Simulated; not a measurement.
# Rh4Sr2B4, r2SCAN: a self-consistent calculation at fixed positions

Program: an electronic-structure code (development build), plane waves with its own PAW datasets. The cell matches entry 7209441 of the Crystallography Open Database, at 1.048 times its volume per atom.

## Input

Lengths are in Å, energies in eV and positions fractional. Keys for the starting density, mixing and convergence are left out.

```yaml
crystal:
  lattice:
    - [0.0, 4.77372907, 3.04179842]
    - [5.42028265, 0.0, 3.04179842]
    - [5.42028265, 4.77372907, 0.0]
  atoms:
    - { symbol: Rh, position: [0.6301, 0.3699, 0.3699] }
    - { symbol: Rh, position: [0.3699, 0.6301, 0.6301] }
    - { symbol: Rh, position: [0.6199, 0.8801, 0.8801] }
    - { symbol: Rh, position: [0.8801, 0.6199, 0.6199] }
    - { symbol: Sr, position: [0.0, 0.0, 0.0] }
    - { symbol: Sr, position: [0.25, 0.25, 0.25] }
    - { symbol: B, position: [0.328, 0.672, 0.328] }
    - { symbol: B, position: [0.672, 0.328, 0.672] }
    - { symbol: B, position: [0.922, 0.578, 0.922] }
    - { symbol: B, position: [0.578, 0.922, 0.578] }
kpoints:
  mp_grid: { grid: [4, 4, 4], shift: [0.0, 0.5, 0.5] }
magnetization:
  spin_polarized: false
scf:
  occupations: { method: fermi_dirac }
  lower_state_search: "off"
hamiltonian:
  pseudopotentials: { kind: paw }
  xc: r2scan
basis:
  ecutwfc: 500
```

## Result

- Free energy: -33403.9214 eV per cell, -3340.3921 eV per atom (its zero depends on the PAW datasets)
- Energy extrapolated to zero smearing: -33403.8913 eV per cell
- Valence electrons: 100
- k-points at the start of the run: 15
- Spin: not polarised

Electrons near each atom are the smooth valence density's integral over a sphere (radii in Å: Rh 1.40, Sr 1.40, B 1.15). The spheres may overlap, only waves up to 11 Å⁻¹ are summed, and the values aren't ionic charges.

| Atom | Electrons |
|---|---|
| Rh 1 | 16.62 |
| Rh 2 | 16.62 |
| Rh 3 | 16.62 |
| Rh 4 | 16.62 |
| Sr 5 | 8.07 |
| Sr 6 | 8.07 |
| B 7 | 2.88 |
| B 8 | 2.88 |
| B 9 | 2.88 |
| B 10 | 2.88 |

Long-wave Fourier components of the smooth valence density, as its integral over the cell times exp(-iG·r), in electrons:

| h k l | d, Å | Re | Im |
|---|---|---|---|
| 0 0 1 | 4.637 | -14.2 | 14.2 |
| 0 1 0 | 4.637 | -14.2 | 14.2 |
| 1 0 0 | 4.637 | -14.2 | 14.2 |
| 1 1 1 | 4.637 | -14.2 | -14.2 |
| 1 1 2 | 3.582 | 4.03 | 0.00 |
| 1 -1 0 | 3.582 | 4.03 | 0.00 |
| 0 1 2 | 2.954 | 19.6 | 19.6 |
| 0 2 1 | 2.954 | 19.6 | 19.6 |
| 1 2 2 | 2.954 | 19.6 | -19.6 |
| 1 -1 -1 | 2.954 | 19.6 | 19.6 |
| 1 0 2 | 2.729 | -7.11 | -7.11 |
| 1 -1 1 | 2.729 | -7.11 | 7.11 |
| 2 0 1 | 2.729 | -7.11 | -7.11 |
| 2 1 2 | 2.729 | -7.11 | 7.11 |

This state isn't known to be the ground state.
